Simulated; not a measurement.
# Ni2S2, HSE06: a self-consistent calculation at fixed positions

Program: an electronic-structure code (development build), plane waves with its own PAW datasets. The cell is a known structure type with other elements put in, at an estimated volume. It was generated, and needn't be a real material.

## Input

Lengths are in Å, energies in eV and positions fractional. Keys for the starting density, mixing and convergence are left out.

```yaml
crystal:
  lattice:
    - [1.88157, 2.907926, 0.0]
    - [1.88157, -2.907926, 0.0]
    - [1.204244, 0.0, -5.866634]
  atoms:
    - { symbol: Ni, position: [0.0, 0.0, 0.0], spin: 2.0 }
    - { symbol: Ni, position: [0.0, 0.0, 0.5], spin: 2.0 }
    - { symbol: S, position: [0.32, 0.68, 0.75] }
    - { symbol: S, position: [0.68, 0.32, 0.25] }
kpoints:
  mp_grid: { grid: [6, 6, 3], shift: [0, 0, 0] }
magnetization:
  spin_polarized: true
scf:
  occupations: { method: fermi_dirac }
hamiltonian:
  pseudopotentials: { kind: paw }
  xc: hse06
basis:
  ecutwfc: 420
```

## Result

- Free energy: -13483.0689 eV per cell, -3370.7672 eV per atom (its zero depends on the PAW datasets)
- Energy extrapolated to zero smearing: -13483.0689 eV per cell
- Valence electrons: 48
- k-points at the start of the run: 34
- Spin: collinear
- Total spin moment of the cell: about 0.0 μB

Electrons near each atom are the smooth valence density's integral over a sphere (radii in Å: Ni 1.38, S 1.32). The spheres may overlap, only waves up to 11 Å⁻¹ are summed, and the values aren't ionic charges. The spin moments are the program's own, from other spheres that don't overlap.

| Atom | Electrons | Spin moment, μB |
|---|---|---|
| Ni 1 | 17.30 | -1.53 |
| Ni 2 | 17.30 | 1.53 |
| S 3 | 5.45 | 0.00 |
| S 4 | 5.45 | 0.00 |

Long-wave Fourier components of the smooth valence density, as its integral over the cell times exp(-iG·r), in electrons:

| h k l | d, Å | Re | Im |
|---|---|---|---|
| 0 1 0 | 3.114 | 25.0 | 0.00 |
| 1 0 0 | 3.114 | 25.0 | 0.00 |
| 0 1 1 | 2.967 | -4.73 | 0.00 |
| 1 0 1 | 2.967 | 4.73 | 0.00 |
| 0 0 2 | 2.933 | 21.5 | 0.00 |
| 1 -1 0 | 2.908 | 23.3 | 0.00 |
| 1 -1 1 | 2.605 | -2.99 | 0.00 |
| 1 -1 -1 | 2.605 | 2.99 | 0.00 |
| 1 0 -1 | 2.575 | -3.45 | 0.00 |
| 0 1 -1 | 2.575 | 3.45 | 0.00 |
| 0 1 2 | 2.343 | 24.8 | 0.00 |
| 1 0 2 | 2.343 | 24.8 | 0.00 |
| 1 -1 2 | 2.065 | 22.6 | 0.00 |
| 1 -1 -2 | 2.065 | 22.6 | 0.00 |

This state isn't known to be the ground state.
